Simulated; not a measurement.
# Fe2C2O6, PBE: a self-consistent calculation at fixed positions

Program: an electronic-structure code (development build), plane waves with its own PAW datasets. The cell matches entry 9014728 of the Crystallography Open Database, at 0.969 times its volume per atom.

## Input

Lengths are in Å, energies in eV and positions fractional. Keys for the starting density, mixing and convergence are left out.

```yaml
crystal:
  lattice:
    - [2.29416889, 1.32454239, 4.94092833]
    - [-2.29416889, 1.32454239, 4.94092833]
    - [0.0, -2.64907489, 4.94092833]
  atoms:
    - { symbol: Fe, position: [0.0, 0.0, 0.0] }
    - { symbol: Fe, position: [0.5, 0.5, 0.5] }
    - { symbol: C, position: [0.25, 0.25, 0.25] }
    - { symbol: C, position: [0.75, 0.75, 0.75] }
    - { symbol: O, position: [0.528, 0.972, 0.25] }
    - { symbol: O, position: [0.25, 0.528, 0.972] }
    - { symbol: O, position: [0.972, 0.25, 0.528] }
    - { symbol: O, position: [0.472, 0.028, 0.75] }
    - { symbol: O, position: [0.75, 0.472, 0.028] }
    - { symbol: O, position: [0.028, 0.75, 0.472] }
kpoints:
  mp_grid: { grid: [5, 5, 5], shift: [0.0, 0.0, 0.0] }
magnetization:
  spin_polarized: true
scf:
  occupations: { method: fermi_dirac, width: 0.1373 }
hamiltonian:
  pseudopotentials: { kind: paw }
  xc: pbe
basis:
  ecutwfc: 420
```

## Result

- Free energy: -12864.1749 eV per cell, -1286.4175 eV per atom (its zero depends on the PAW datasets)
- Energy extrapolated to zero smearing: -12863.9573 eV per cell
- Valence electrons: 76
- k-points at the start of the run: 63 (the crystal's symmetry wasn't imposed)
- Spin: collinear
- Total spin moment of the cell: about 0.0 μB

Electrons near each atom are the smooth valence density's integral over a sphere (radii in Å: Fe 1.40, C 1.06, O 0.95). The spheres may overlap, only waves up to 11 Å⁻¹ are summed, and the values aren't ionic charges. The spin moments are the program's own, from other spheres that don't overlap.

| Atom | Electrons | Spin moment, μB |
|---|---|---|
| Fe 1 | 15.61 | -3.27 |
| Fe 2 | 15.61 | 3.27 |
| C 3 | 6.10 | 0.00 |
| C 4 | 6.10 | 0.00 |
| O 5 | 6.02 | 0.00 |
| O 6 | 6.02 | 0.00 |
| O 7 | 6.02 | 0.00 |
| O 8 | 6.02 | 0.00 |
| O 9 | 6.02 | 0.00 |
| O 10 | 6.02 | 0.00 |

Long-wave Fourier components of the smooth valence density, as its integral over the cell times exp(-iG·r), in electrons:

| h k l | d, Å | Re | Im |
|---|---|---|---|
| 1 1 0 | 3.502 | 13.5 | 0.00 |
| 0 1 1 | 3.502 | 13.5 | 0.00 |
| 1 0 1 | 3.502 | 13.5 | 0.00 |
| 1 2 1 | 2.710 | 30.3 | 0.00 |
| 2 1 1 | 2.710 | 30.3 | 0.00 |
| 1 1 2 | 2.710 | 30.3 | 0.00 |
| 2 2 2 | 2.470 | -6.15 | 0.00 |
| 0 1 -1 | 2.294 | 12.5 | 0.00 |
| 1 0 -1 | 2.294 | 12.5 | 0.00 |
| 1 -1 0 | 2.294 | 12.5 | 0.00 |
| 1 2 0 | 2.081 | -14.8 | 0.00 |
| 2 1 0 | 2.081 | 14.8 | 0.00 |
| 0 2 1 | 2.081 | 14.8 | 0.00 |
| 2 0 1 | 2.081 | -14.8 | 0.00 |

This state isn't known to be the ground state.
